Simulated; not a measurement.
# Pt4Cd4Sr4, a composed functional: a self-consistent calculation at fixed positions

Program: an electronic-structure code (development build), plane waves with its own PAW datasets. The cell matches entry 2240266 of the Crystallography Open Database, at 0.996 times its volume per atom.

## Input

Lengths are in Å, energies in eV and positions fractional. Keys for the starting density, mixing and convergence are left out.

```yaml
crystal:
  lattice:
    - [7.5654546, 0.0, 0.0]
    - [0.0, 4.47187602, 0.0]
    - [0.0, 0.0, 8.62764251]
  atoms:
    - { symbol: Pt, position: [0.27016, 0.25, 0.37717] }
    - { symbol: Pt, position: [0.22984, 0.75, 0.87717] }
    - { symbol: Pt, position: [0.77016, 0.25, 0.12283] }
    - { symbol: Pt, position: [0.72984, 0.75, 0.62283] }
    - { symbol: Cd, position: [0.14353, 0.25, 0.0655] }
    - { symbol: Cd, position: [0.35647, 0.75, 0.5655] }
    - { symbol: Cd, position: [0.64353, 0.25, 0.4345] }
    - { symbol: Cd, position: [0.85647, 0.75, 0.9345] }
    - { symbol: Sr, position: [0.02883, 0.25, 0.68094] }
    - { symbol: Sr, position: [0.47117, 0.75, 0.18094] }
    - { symbol: Sr, position: [0.52883, 0.25, 0.81906] }
    - { symbol: Sr, position: [0.97117, 0.75, 0.31906] }
kpoints:
  mp_grid: { grid: [3, 4, 2], shift: [0.0, 0.5, 0.5] }
magnetization:
  spin_polarized: false
scf:
  occupations: { method: fermi_dirac }
  lower_state_search: "off"
hamiltonian:
  pseudopotentials: { kind: paw }
  xc: { exchange: rpbe, correlation: pbe }
basis:
  ecutwfc: 420
```

## Result

- Free energy: -97410.0026 eV per cell, -8117.5002 eV per atom (its zero depends on the PAW datasets)
- Energy extrapolated to zero smearing: -97409.9492 eV per cell
- Valence electrons: 192
- k-points at the start of the run: 4
- Spin: not polarised

Electrons near each atom are the smooth valence density's integral over a sphere (radii in Å: Pt 1.40, Cd 1.40, Sr 1.40). The spheres may overlap, only waves up to 11 Å⁻¹ are summed, and the values aren't ionic charges.

| Atom | Electrons |
|---|---|
| Pt 1 | 16.95 |
| Pt 2 | 16.95 |
| Pt 3 | 16.95 |
| Pt 4 | 16.95 |
| Cd 5 | 18.80 |
| Cd 6 | 18.80 |
| Cd 7 | 18.80 |
| Cd 8 | 18.80 |
| Sr 9 | 8.08 |
| Sr 10 | 8.08 |
| Sr 11 | 8.08 |
| Sr 12 | 8.08 |

Long-wave Fourier components of the smooth valence density, as its integral over the cell times exp(-iG·r), in electrons:

| h k l | d, Å | Re | Im |
|---|---|---|---|
| 1 0 1 | 5.688 | 33.1 | 0.00 |
| 1 0 -1 | 5.688 | 33.1 | 0.00 |
| 0 0 2 | 4.314 | 28.7 | 0.00 |
| 0 1 1 | 3.970 | -40.6 | 0.00 |
| 0 1 -1 | 3.970 | 40.6 | 0.00 |
| 2 0 0 | 3.783 | -43.1 | 0.00 |
| 1 0 2 | 3.747 | 13.2 | 0.00 |
| 1 0 -2 | 3.747 | -13.2 | 0.00 |
| 1 1 1 | 3.516 | -5.55 | 0.00 |
| 1 1 -1 | 3.516 | -5.55 | 0.00 |
| 1 -1 1 | 3.516 | 5.55 | 0.00 |
| 1 -1 -1 | 3.516 | 5.55 | 0.00 |
| 2 0 1 | 3.464 | -7.37 | 0.00 |
| 2 0 -1 | 3.464 | 7.37 | 0.00 |

This state isn't known to be the ground state.
